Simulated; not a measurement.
# Si2Se2Zr2Sc2Ir2, r2SCAN: a self-consistent calculation at fixed positions

Program: an electronic-structure code (development build), plane waves with its own PAW datasets. The cell is a stack of two films. It was generated, and needn't be a real material.

## Input

Lengths are in Å, energies in eV and positions fractional. Keys for the starting density, mixing and convergence are left out.

```yaml
crystal:
  lattice:
    - [3.983739, -0.028148, -0.00481]
    - [-0.023566, 3.333759, -0.018006]
    - [-0.015165, -0.067806, 12.522239]
  atoms:
    - { symbol: Si, position: [0.576118, 0.406474, 0.308841] }
    - { symbol: Si, position: [0.08682, 0.89336, 0.299611] }
    - { symbol: Se, position: [0.065757, 0.449935, 0.076009] }
    - { symbol: Se, position: [0.581694, 0.926644, 0.535096] }
    - { symbol: Zr, position: [0.079564, 0.469941, 0.466471] }
    - { symbol: Zr, position: [0.532155, 0.029162, 0.14841] }
    - { symbol: Sc, position: [0.7446, 0.617769, 0.70225] }
    - { symbol: Sc, position: [0.274566, 0.623224, 0.886386] }
    - { symbol: Ir, position: [0.226889, 0.151252, 0.696919] }
    - { symbol: Ir, position: [0.799661, 0.130375, 0.891009] }
kpoints:
  mp_grid: { grid: [5, 5, 2], shift: [0.5, 0.5, 0.5] }
magnetization:
  spin_polarized: false
scf:
  occupations: { method: fermi_dirac }
  lower_state_search: "off"
hamiltonian:
  pseudopotentials: { kind: paw }
  xc: r2scan
basis:
  ecutwfc: 500
```

## Result

- Free energy: -48809.1338 eV per cell, -4880.9134 eV per atom (its zero depends on the PAW datasets)
- Energy extrapolated to zero smearing: -48809.0679 eV per cell
- Valence electrons: 120
- k-points at the start of the run: 25
- Spin: not polarised

Electrons near each atom are the smooth valence density's integral over a sphere (radii in Å: Si 1.40, Se 1.40, Zr 1.40, Sc 1.40, Ir 1.40). The spheres may overlap, only waves up to 11 Å⁻¹ are summed, and the values aren't ionic charges.

| Atom | Electrons |
|---|---|
| Si 1 | 3.72 |
| Si 2 | 3.65 |
| Se 3 | 15.36 |
| Se 4 | 15.47 |
| Zr 5 | 10.26 |
| Zr 6 | 10.36 |
| Sc 7 | 10.13 |
| Sc 8 | 10.02 |
| Ir 9 | 16.25 |
| Ir 10 | 16.16 |

Long-wave Fourier components of the smooth valence density, as its integral over the cell times exp(-iG·r), in electrons:

| h k l | d, Å | Re | Im |
|---|---|---|---|
| 0 0 1 | 12.522 | 4.01 | 20.6 |
| 0 0 2 | 6.261 | 7.58 | -10.1 |
| 0 0 3 | 4.174 | -12.1 | -3.99 |
| 1 0 0 | 3.983 | 3.93 | -1.58 |
| 1 0 -1 | 3.799 | 13.0 | -1.02 |
| 1 0 1 | 3.793 | 9.75 | -0.90 |
| 1 0 -2 | 3.365 | 8.95 | -2.31 |
| 1 0 2 | 3.357 | -1.53 | 8.91 |
| 0 1 0 | 3.333 | 3.18 | -8.37 |
| 0 1 -1 | 3.230 | -10.0 | -14.7 |
| 0 1 1 | 3.212 | -6.17 | -2.57 |
| 0 0 4 | 3.130 | -8.24 | 8.90 |
| 0 1 -2 | 2.956 | -2.93 | 6.13 |
| 0 1 2 | 2.929 | -5.09 | 1.36 |

This state isn't known to be the ground state.
